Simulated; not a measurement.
# V, a composed functional: a self-consistent calculation at fixed positions

Program: an electronic-structure code (development build), plane waves with its own PAW datasets. The system is an isolated atom, molecule or cluster in a periodic box.

## Input

Lengths are in Å, energies in eV and positions fractional. Keys for the starting density, mixing and convergence are left out.

```yaml
crystal:
  lattice:
    - [8.053651, 0.0, 0.0]
    - [0.0, 8.184801, 0.0]
    - [0.0, 0.0, 8.04036]
  atoms:
    - { symbol: V, position: [0.5, 0.5, 0.5], spin: 3.0 }
kpoints:
  mp_grid: { grid: [1, 1, 1], shift: [0.0, 0.0, 0.0] }
magnetization:
  spin_polarized: true
scf:
  occupations: { method: fermi_dirac }
hamiltonian:
  pseudopotentials: { kind: paw }
  xc:
    exchange: { pbe: { weight: 1.0, kappa: 1.216, mu: 0.265 } }
    correlation: pbe
basis:
  ecutwfc: 420
```

## Result

- Free energy: -2925.8573 eV per cell, -2925.8573 eV per atom (its zero depends on the PAW datasets)
- Energy extrapolated to zero smearing: -2925.7627 eV per cell
- Valence electrons: 13
- k-points at the start of the run: 1 (the crystal's symmetry wasn't imposed)
- Spin: collinear
- Total spin moment of the cell: about 4.8 μB

Electrons near each atom are the smooth valence density's integral over a sphere (radii in Å: V 1.40). The spheres may overlap, only waves up to 11 Å⁻¹ are summed, and the values aren't ionic charges. The spin moments are the program's own, from other spheres that don't overlap.

| Atom | Electrons | Spin moment, μB |
|---|---|---|
| V 1 | 11.64 | 4.77 |

Long-wave Fourier components of the smooth valence density, as its integral over the cell times exp(-iG·r), in electrons:

| h k l | d, Å | Re | Im |
|---|---|---|---|
| 0 1 0 | 8.185 | -12.0 | 0.00 |
| 1 0 0 | 8.054 | -12.0 | 0.00 |
| 0 0 1 | 8.040 | -12.0 | 0.00 |
| 1 1 0 | 5.741 | 11.2 | 0.00 |
| 1 -1 0 | 5.741 | 11.2 | 0.00 |
| 0 1 1 | 5.736 | 11.2 | 0.00 |
| 0 1 -1 | 5.736 | 11.2 | 0.00 |
| 1 0 1 | 5.690 | 11.2 | 0.00 |
| 1 0 -1 | 5.690 | 11.2 | 0.00 |
| 1 1 1 | 4.672 | -10.5 | 0.00 |
| 1 1 -1 | 4.672 | -10.5 | 0.00 |
| 1 -1 1 | 4.672 | -10.5 | 0.00 |
| 1 -1 -1 | 4.672 | -10.5 | 0.00 |
| 0 2 0 | 4.092 | 10.0 | 0.00 |

This state isn't known to be the ground state.
